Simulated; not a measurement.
# O2Cu2Cs2, r2SCAN +U: a self-consistent calculation at fixed positions

Program: an electronic-structure code (development build), plane waves with its own PAW datasets. The cell matches entry 1536958 of the Crystallography Open Database, at 1.012 times its volume per atom.

## Input

Lengths are in Å, energies in eV and positions fractional. Keys for the starting density, mixing and convergence are left out.

```yaml
crystal:
  lattice:
    - [2.96081733, 5.13864178, 0.0]
    - [2.96081733, -5.13864178, 0.0]
    - [0.0, 0.0, -5.10551516]
  atoms:
    - { symbol: O, position: [0.8739, 0.1261, 0.75] }
    - { symbol: O, position: [0.1261, 0.8739, 0.25] }
    - { symbol: Cu, position: [0.0, 0.0, 0.0] }
    - { symbol: Cu, position: [0.0, 0.0, 0.5] }
    - { symbol: Cs, position: [0.3285, 0.6715, 0.75] }
    - { symbol: Cs, position: [0.6715, 0.3285, 0.25] }
kpoints:
  mp_grid: { grid: [4, 4, 4], shift: [0.5, 0.5, 0.0] }
magnetization:
  spin_polarized: true
scf:
  occupations: { method: fermi_dirac, width: 0.0524 }
hamiltonian:
  pseudopotentials: { kind: paw }
  xc: r2scan
  hubbard: { projectors: atomic, sites: [{ species: Cu, l: d, u_eff: 3.54 }] }
basis:
  ecutwfc: 500
```

## Result

- Free energy: -25771.8823 eV per cell, -4295.3137 eV per atom (its zero depends on the PAW datasets)
- Energy extrapolated to zero smearing: -25771.8823 eV per cell
- Valence electrons: 68
- k-points at the start of the run: 18
- Spin: collinear, with every site's spin moment under 0.01 μB

Electrons near each atom are the smooth valence density's integral over a sphere (radii in Å: O 0.95, Cu 1.40, Cs 1.40). The spheres may overlap, only waves up to 11 Å⁻¹ are summed, and the values aren't ionic charges.

| Atom | Electrons |
|---|---|
| O 1 | 5.67 |
| O 2 | 5.67 |
| Cu 3 | 19.29 |
| Cu 4 | 19.29 |
| Cs 5 | 6.70 |
| Cs 6 | 6.70 |

Long-wave Fourier components of the smooth valence density, as its integral over the cell times exp(-iG·r), in electrons:

| h k l | d, Å | Re | Im |
|---|---|---|---|
| 1 -1 0 | 5.139 | 27.5 | 0.00 |
| 0 1 0 | 5.131 | 36.7 | 0.00 |
| 1 0 0 | 5.131 | 36.7 | 0.00 |
| 1 -1 1 | 3.622 | -17.1 | 0.00 |
| 1 -1 -1 | 3.622 | 17.1 | 0.00 |
| 0 1 1 | 3.619 | -0.07 | 0.00 |
| 0 1 -1 | 3.619 | 0.07 | 0.00 |
| 1 0 1 | 3.619 | 0.07 | 0.00 |
| 1 0 -1 | 3.619 | -0.07 | 0.00 |
| 1 -2 0 | 2.965 | 28.2 | 0.00 |
| 2 -1 0 | 2.965 | 28.2 | 0.00 |
| 1 1 0 | 2.961 | 43.6 | 0.00 |
| 2 -2 0 | 2.569 | 17.4 | 0.00 |
| 0 2 0 | 2.565 | 24.5 | 0.00 |

This state isn't known to be the ground state.
